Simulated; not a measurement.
# Te6Fe2Ge2, PBE +U: a self-consistent calculation at fixed positions

Program: an electronic-structure code (development build), plane waves with its own PAW datasets. The cell is a known structure type with other elements put in, at an estimated volume. It was generated, and needn't be a real material.

## Input

Lengths are in Å, energies in eV and positions fractional. Keys for the starting density, mixing and convergence are left out.

```yaml
crystal:
  lattice:
    - [6.746257, 0.0, 0.0]
    - [-3.373129, 5.842433, 0.0]
    - [-3.373129, 1.947478, 6.751835]
  atoms:
    - { symbol: Te, position: [0.9112, 0.7188, 0.7446] }
    - { symbol: Te, position: [0.2812, 0.4478, 0.7446] }
    - { symbol: Te, position: [0.5522, 0.0888, 0.7446] }
    - { symbol: Te, position: [0.0888, 0.2812, 0.2554] }
    - { symbol: Te, position: [0.7188, 0.5522, 0.2554] }
    - { symbol: Te, position: [0.4478, 0.9112, 0.2554] }
    - { symbol: Fe, position: [0.3302, 0.6698, 0.9906], spin: 4.0 }
    - { symbol: Fe, position: [0.6698, 0.3302, 0.0094], spin: 4.0 }
    - { symbol: Ge, position: [0.059, 0.941, 0.177] }
    - { symbol: Ge, position: [0.941, 0.059, 0.823] }
kpoints:
  mp_grid: { grid: [3, 3, 3], shift: [0.0, 0.0, 0.0] }
magnetization:
  spin_polarized: true
  magnetic_field: 11.04
scf:
  occupations: { method: tetrahedron }
hamiltonian:
  pseudopotentials: { kind: paw }
  xc: pbe
  hubbard: { projectors: atomic, sites: [{ species: Fe, l: d, u_eff: 6.39 }] }
basis:
  ecutwfc: 420
```

## Result

- Free energy: -59425.1632 eV per cell, -5942.5163 eV per atom (its zero depends on the PAW datasets)
- Valence electrons: 156
- k-points at the start of the run: 14 (the crystal's symmetry wasn't imposed)
- Spin: collinear
- Total spin moment of the cell: about 6.0 μB

Electrons near each atom are the smooth valence density's integral over a sphere (radii in Å: Te 1.40, Fe 1.40, Ge 1.40). The spheres may overlap, only waves up to 11 Å⁻¹ are summed, and the values aren't ionic charges. The spin moments are the program's own, from other spheres that don't overlap.

| Atom | Electrons | Spin moment, μB |
|---|---|---|
| Te 1 | 14.16 | -0.09 |
| Te 2 | 14.16 | -0.04 |
| Te 3 | 14.16 | -0.04 |
| Te 4 | 14.15 | 0.00 |
| Te 5 | 14.16 | -0.08 |
| Te 6 | 14.16 | -0.09 |
| Fe 7 | 15.27 | 3.19 |
| Fe 8 | 15.27 | 3.19 |
| Ge 9 | 13.22 | 0.01 |
| Ge 10 | 13.22 | 0.01 |

Long-wave Fourier components of the smooth valence density, as its integral over the cell times exp(-iG·r), in electrons:

| h k l | d, Å | Re | Im |
|---|---|---|---|
| 0 0 1 | 6.752 | 37.9 | 0.00 |
| 0 1 0 | 5.614 | 1.24 | 0.04 |
| 1 -1 -1 | 5.614 | 1.25 | -0.02 |
| 1 0 0 | 5.614 | 1.22 | 0.02 |
| 0 1 1 | 5.061 | -0.29 | 0.00 |
| 1 -1 0 | 5.061 | -0.31 | -0.03 |
| 1 0 -1 | 5.061 | -0.30 | -0.04 |
| 0 1 -1 | 3.827 | -5.88 | 0.01 |
| 1 -1 -2 | 3.827 | -5.84 | 0.04 |
| 1 0 1 | 3.827 | -5.85 | 0.05 |
| 0 0 2 | 3.376 | -49.9 | 0.00 |
| 1 -2 -1 | 3.373 | 14.8 | 0.02 |
| 1 1 0 | 3.373 | 14.8 | 0.00 |
| 2 -1 -1 | 3.373 | 14.8 | 0.01 |

This state isn't known to be the ground state.
